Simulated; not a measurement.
# Si2Tl2Tm, r2SCAN: a self-consistent calculation at fixed positions

Program: an electronic-structure code (development build), plane waves with its own PAW datasets. The cell is a known structure type with other elements put in, at an estimated volume. It was generated, and needn't be a real material.

## Input

Lengths are in Å, energies in eV and positions fractional. Keys for the starting density, mixing and convergence are left out.

```yaml
crystal:
  lattice:
    - [0.0, 4.392416, 0.0]
    - [4.392416, 0.0, 0.0]
    - [2.196208, 2.196208, -5.497493]
  atoms:
    - { symbol: Si, position: [0.373, 0.373, 0.254] }
    - { symbol: Si, position: [0.627, 0.627, 0.746] }
    - { symbol: Tl, position: [0.75, 0.25, 0.5] }
    - { symbol: Tl, position: [0.25, 0.75, 0.5] }
    - { symbol: Tm, position: [0.0, 0.0, 0.0] }
kpoints:
  mp_grid: { grid: [5, 5, 4], shift: [0.0, 0.0, 0.5] }
magnetization:
  spin_polarized: false
scf:
  occupations: { method: fermi_dirac, width: 0.0156 }
  lower_state_search: standard
hamiltonian:
  pseudopotentials: { kind: paw }
  xc: r2scan
basis:
  ecutwfc: 500
```

## Result

- Free energy: -37114.5218 eV per cell, -7422.9044 eV per atom (its zero depends on the PAW datasets)
- Energy extrapolated to zero smearing: -37114.5159 eV per cell
- Valence electrons: 57
- k-points at the start of the run: 30
- Spin: not polarised

Electrons near each atom are the smooth valence density's integral over a sphere (radii in Å: Si 1.40, Tl 1.40, Tm 1.40). The spheres may overlap, only waves up to 11 Å⁻¹ are summed, and the values aren't ionic charges.

| Atom | Electrons |
|---|---|
| Si 1 | 3.44 |
| Si 2 | 3.44 |
| Tl 3 | 11.69 |
| Tl 4 | 11.69 |
| Tm 5 | 20.83 |

Long-wave Fourier components of the smooth valence density, as its integral over the cell times exp(-iG·r), in electrons:

| h k l | d, Å | Re | Im |
|---|---|---|---|
| 0 0 1 | 5.497 | -1.15 | 0.00 |
| 0 1 0 | 4.079 | 15.4 | 0.00 |
| 0 1 1 | 4.079 | 15.4 | 0.00 |
| 1 0 0 | 4.079 | 15.4 | 0.00 |
| 1 0 1 | 4.079 | 15.4 | 0.00 |
| 1 1 1 | 3.106 | 4.06 | 0.00 |
| 1 -1 0 | 3.106 | 4.05 | 0.00 |
| 0 1 2 | 2.814 | 16.6 | 0.00 |
| 0 1 -1 | 2.814 | 16.6 | 0.00 |
| 1 0 2 | 2.814 | 16.6 | 0.00 |
| 1 0 -1 | 2.814 | 16.6 | 0.00 |
| 0 0 2 | 2.749 | 25.9 | 0.00 |
| 1 1 0 | 2.704 | 27.1 | 0.00 |
| 1 1 2 | 2.704 | 27.1 | 0.00 |

This state isn't known to be the ground state.
